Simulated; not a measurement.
# B4BrO6K, PBE: a self-consistent calculation at fixed positions

Program: an electronic-structure code (development build), plane waves with its own PAW datasets. The cell is a known structure type with other elements put in, then strained and with its atoms displaced. It was generated, and needn't be a real material.

## Input

Lengths are in Å, energies in eV and positions fractional. Keys for the starting density, mixing and convergence are left out.

```yaml
crystal:
  lattice:
    - [2.312278, 4.019912, 0.13628]
    - [-2.383649, 4.061117, 0.135573]
    - [0.001206, 0.267659, 8.369213]
  atoms:
    - { symbol: B, position: [0.308102, 0.343385, 0.197314] }
    - { symbol: B, position: [0.654344, 0.670337, 0.225611] }
    - { symbol: B, position: [0.377778, 0.311356, 0.817501] }
    - { symbol: B, position: [0.683885, 0.649812, 0.777883] }
    - { symbol: Br, position: [0.029341, 0.984494, 0.987945] }
    - { symbol: O, position: [0.502156, 0.527622, 0.327628] }
    - { symbol: O, position: [0.497719, 0.964603, 0.309614] }
    - { symbol: O, position: [0.053339, 0.442332, 0.335056] }
    - { symbol: O, position: [0.067893, 0.463415, 0.661119] }
    - { symbol: O, position: [0.511372, 0.960592, 0.691459] }
    - { symbol: O, position: [0.531562, 0.469299, 0.664183] }
    - { symbol: K, position: [0.986636, 0.996428, 0.459735] }
kpoints:
  mp_grid: { grid: [5, 5, 2], shift: [0.0, 0.5, 0.5] }
magnetization:
  spin_polarized: false
scf:
  occupations: { method: fermi_dirac }
  lower_state_search: "off"
hamiltonian:
  pseudopotentials: { kind: paw }
  xc: pbe
basis:
  ecutwfc: 420
```

## Result

- Free energy: -8336.8996 eV per cell, -694.7416 eV per atom (its zero depends on the PAW datasets)
- Energy extrapolated to zero smearing: -8336.7918 eV per cell
- Valence electrons: 64
- k-points at the start of the run: 25
- Spin: not polarised

Electrons near each atom are the smooth valence density's integral over a sphere (radii in Å: B 1.15, Br 1.40, O 0.95, K 1.40). The spheres may overlap, only waves up to 11 Å⁻¹ are summed, and the values aren't ionic charges.

| Atom | Electrons |
|---|---|
| B 1 | 2.76 |
| B 2 | 3.92 |
| B 3 | 2.37 |
| B 4 | 3.15 |
| Br 5 | 5.89 |
| O 6 | 5.69 |
| O 7 | 5.73 |
| O 8 | 5.63 |
| O 9 | 5.42 |
| O 10 | 5.65 |
| O 11 | 5.51 |
| K 12 | 7.94 |

Long-wave Fourier components of the smooth valence density, as its integral over the cell times exp(-iG·r), in electrons:

| h k l | d, Å | Re | Im |
|---|---|---|---|
| 0 0 1 | 8.355 | -15.0 | -1.89 |
| 0 0 2 | 4.178 | -13.5 | 3.85 |
| 0 1 0 | 4.090 | -2.48 | -0.32 |
| 1 1 0 | 4.034 | -2.55 | -1.83 |
| 1 0 0 | 4.027 | -3.71 | -2.53 |
| 1 1 1 | 3.729 | -0.87 | -0.50 |
| 0 1 1 | 3.721 | 4.51 | -0.70 |
| 1 0 1 | 3.677 | -0.43 | -1.91 |
| 0 1 -1 | 3.627 | 2.29 | 1.28 |
| 1 0 -1 | 3.581 | 1.82 | 0.92 |
| 1 1 -1 | 3.543 | 2.92 | 1.32 |
| 1 1 2 | 3.002 | 16.2 | 4.93 |
| 0 1 2 | 2.971 | 10.2 | 2.79 |
| 1 0 2 | 2.950 | 16.4 | 2.79 |

This state isn't known to be the ground state.
